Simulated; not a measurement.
# In2Ge4Ce4, a composed functional: a self-consistent calculation at fixed positions

Program: an electronic-structure code (development build), plane waves with its own PAW datasets. The cell is a slab in vacuum. It was generated, and needn't be a real material.

## Input

Lengths are in Å, energies in eV and positions fractional. Keys for the starting density, mixing and convergence are left out.

```yaml
crystal:
  lattice:
    - [9.011971, 0.0, 0.0]
    - [-0.087312, 7.498504, 0.0]
    - [0.0, 0.0, 14.850874]
  atoms:
    - { symbol: In, position: [0.843425, 0.039673, 0.186493] }
    - { symbol: In, position: [0.43448, 0.489822, 0.084035] }
    - { symbol: Ge, position: [0.361666, 0.90837, 0.039727] }
    - { symbol: Ge, position: [0.944621, 0.371263, 0.23058] }
    - { symbol: Ge, position: [0.559909, 0.127831, 0.093206] }
    - { symbol: Ge, position: [0.732942, 0.633338, 0.173799] }
    - { symbol: Ce, position: [0.068394, 0.661589, 0.111567] }
    - { symbol: Ce, position: [0.200918, 0.19442, 0.162605] }
    - { symbol: Ce, position: [0.809587, 0.307691, 0.006491] }
    - { symbol: Ce, position: [0.47285, 0.848952, 0.243133] }
kpoints:
  mp_grid: { grid: [2, 3, 1], shift: [0.0, 0.5, 0.0] }
magnetization:
  spin_polarized: false
scf:
  occupations: { method: fermi_dirac }
  lower_state_search: "off"
hamiltonian:
  pseudopotentials: { kind: paw }
  xc: { exchange: { rpw86: 0.21, rpbe: 0.79 }, correlation: pbe }
basis:
  ecutwfc: 420
```

## Result

- Free energy: -54831.7301 eV per cell, -5483.1730 eV per atom (its zero depends on the PAW datasets)
- Energy extrapolated to zero smearing: -54831.0045 eV per cell
- Valence electrons: 130
- k-points at the start of the run: 4
- Spin: not polarised

Electrons near each atom are the smooth valence density's integral over a sphere (radii in Å: In 1.40, Ge 1.40, Ce 1.40). The spheres may overlap, only waves up to 11 Å⁻¹ are summed, and the values aren't ionic charges.

| Atom | Electrons |
|---|---|
| In 1 | 11.40 |
| In 2 | 11.36 |
| Ge 3 | 12.72 |
| Ge 4 | 12.80 |
| Ge 5 | 12.88 |
| Ge 6 | 12.67 |
| Ce 7 | 9.26 |
| Ce 8 | 9.30 |
| Ce 9 | 9.30 |
| Ce 10 | 9.31 |

Long-wave Fourier components of the smooth valence density, as its integral over the cell times exp(-iG·r), in electrons:

| h k l | d, Å | Re | Im |
|---|---|---|---|
| 0 0 1 | 14.851 | 75.4 | -84.0 |
| 1 0 0 | 9.011 | -7.97 | 11.2 |
| 1 0 1 | 7.704 | -1.87 | -0.39 |
| 1 0 -1 | 7.704 | -23.7 | 3.19 |
| 0 1 0 | 7.498 | 2.31 | -7.78 |
| 0 0 2 | 7.425 | -8.90 | -71.5 |
| 0 1 1 | 6.694 | -0.15 | -6.71 |
| 0 1 -1 | 6.694 | 4.50 | -5.90 |
| 1 -1 0 | 5.797 | -24.0 | 4.62 |
| 1 1 0 | 5.731 | -7.35 | -19.7 |
| 1 0 2 | 5.731 | -16.3 | -6.05 |
| 1 0 -2 | 5.731 | -22.4 | -20.8 |
| 1 -1 1 | 5.400 | -7.99 | 0.11 |
| 1 -1 -1 | 5.400 | -26.3 | -13.2 |

This state isn't known to be the ground state.
